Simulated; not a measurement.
# Fe4Mn4O12, PBE +U: a self-consistent calculation at fixed positions

Program: an electronic-structure code (development build), plane waves with its own PAW datasets. The cell is a known structure type with other elements put in, at an estimated volume. It was generated, and needn't be a real material.

## Input

Lengths are in Å, energies in eV and positions fractional. Keys for the starting density, mixing and convergence are left out.

```yaml
crystal:
  lattice:
    - [2.51846672, 4.3621182, 0.0]
    - [-5.03693344, 5.81615761, 4.64976713]
    - [2.51846672, 1.4540394, 4.64976713]
  atoms:
    - { symbol: Fe, position: [0.466855, 0.177715, 0.888575], spin: 4.0 }
    - { symbol: Fe, position: [0.966855, 0.677715, 0.388575], spin: 4.0 }
    - { symbol: Fe, position: [0.033145, 0.322285, 0.611425], spin: 4.0 }
    - { symbol: Fe, position: [0.533145, 0.822285, 0.111425], spin: 4.0 }
    - { symbol: Mn, position: [0.280355, 0.573215, 0.866075], spin: 4.5 }
    - { symbol: Mn, position: [0.780355, 0.073215, 0.366075], spin: 4.5 }
    - { symbol: Mn, position: [0.219645, 0.926785, 0.633925], spin: 4.5 }
    - { symbol: Mn, position: [0.719645, 0.426785, 0.133925], spin: 4.5 }
    - { symbol: O, position: [0.30287, 0.47566, 0.25928] }
    - { symbol: O, position: [0.80287, 0.97566, 0.75928] }
    - { symbol: O, position: [0.267605, 0.781075, 0.953865] }
    - { symbol: O, position: [0.767605, 0.281075, 0.453865] }
    - { symbol: O, position: [0.327115, 0.110735, 0.624205] }
    - { symbol: O, position: [0.827115, 0.610735, 0.124205] }
    - { symbol: O, position: [0.19713, 0.02434, 0.24072] }
    - { symbol: O, position: [0.69713, 0.52434, 0.74072] }
    - { symbol: O, position: [0.232395, 0.718925, 0.546135] }
    - { symbol: O, position: [0.732395, 0.218925, 0.046135] }
    - { symbol: O, position: [0.172885, 0.389265, 0.875795] }
    - { symbol: O, position: [0.672885, 0.889265, 0.375795] }
kpoints:
  mp_grid: { grid: [4, 2, 4], shift: [0.5, 0.5, 0.0] }
magnetization:
  spin_polarized: true
scf:
  occupations: { method: gaussian, width: 0.094 }
hamiltonian:
  pseudopotentials: { kind: paw }
  xc: pbe
  hubbard:
    projectors: all-electron-ortho-atomic
    sites:
      - { species: Fe, l: d, u_eff: 2.62 }
      - { species: Mn, l: d, u_eff: 3.12 }
basis:
  ecutwfc: 420
```

## Result

- Free energy: -40313.4639 eV per cell, -2015.6732 eV per atom (its zero depends on the PAW datasets)
- Energy extrapolated to zero smearing: -40313.4526 eV per cell
- Valence electrons: 196
- k-points at the start of the run: 16 (the crystal's symmetry wasn't imposed)
- Spin: collinear
- Total spin moment of the cell: about -4.0 μB

Electrons near each atom are the smooth valence density's integral over a sphere (radii in Å: Fe 1.40, Mn 1.40, O 0.95). The spheres may overlap, only waves up to 11 Å⁻¹ are summed, and the values aren't ionic charges. The spin moments are the program's own, from other spheres that don't overlap.

| Atom | Electrons | Spin moment, μB |
|---|---|---|
| Fe 1 | 15.42 | -3.59 |
| Fe 2 | 15.42 | -3.60 |
| Fe 3 | 15.42 | -3.60 |
| Fe 4 | 15.43 | -3.59 |
| Mn 5 | 15.47 | 2.86 |
| Mn 6 | 15.46 | 2.89 |
| Mn 7 | 15.46 | 2.89 |
| Mn 8 | 15.46 | 2.85 |
| O 9 | 5.72 | -0.15 |
| O 10 | 5.72 | -0.16 |
| O 11 | 5.72 | -0.15 |
| O 12 | 5.72 | -0.16 |
| O 13 | 5.72 | -0.15 |
| O 14 | 5.72 | -0.16 |
| O 15 | 5.72 | -0.17 |
| O 16 | 5.72 | -0.14 |
| O 17 | 5.72 | -0.16 |
| O 18 | 5.72 | -0.15 |
| O 19 | 5.72 | -0.15 |
| O 20 | 5.72 | -0.16 |

Long-wave Fourier components of the smooth valence density, as the integral over the cell of the density times exp(-iG·r), in electrons:

| h k l | d, Å | Re | Im |
|---|---|---|---|
| 0 1 1 | 4.650 | -2.91 | 0.00 |
| 1 0 0 | 4.429 | 0.02 | 0.00 |
| 1 1 0 | 4.163 | 1.30 | 0.00 |
| 0 2 0 | 4.163 | 1.30 | 0.00 |
| 1 0 1 | 4.163 | 1.30 | 0.00 |
| 1 2 1 | 3.698 | -30.5 | -0.01 |
| 0 1 -1 | 3.698 | -30.5 | -0.01 |
| 1 -1 0 | 3.698 | -30.5 | 0.00 |
| 1 2 0 | 3.275 | -0.02 | 0.01 |
| 1 3 1 | 2.839 | 0.09 | 0.00 |
| 1 -2 0 | 2.839 | 0.00 | -0.03 |
| 0 3 0 | 2.776 | -0.10 | -0.01 |
| 1 0 -1 | 2.724 | -65.8 | 0.01 |
| 0 3 1 | 2.724 | -65.8 | 0.01 |

This state isn't known to be the ground state.
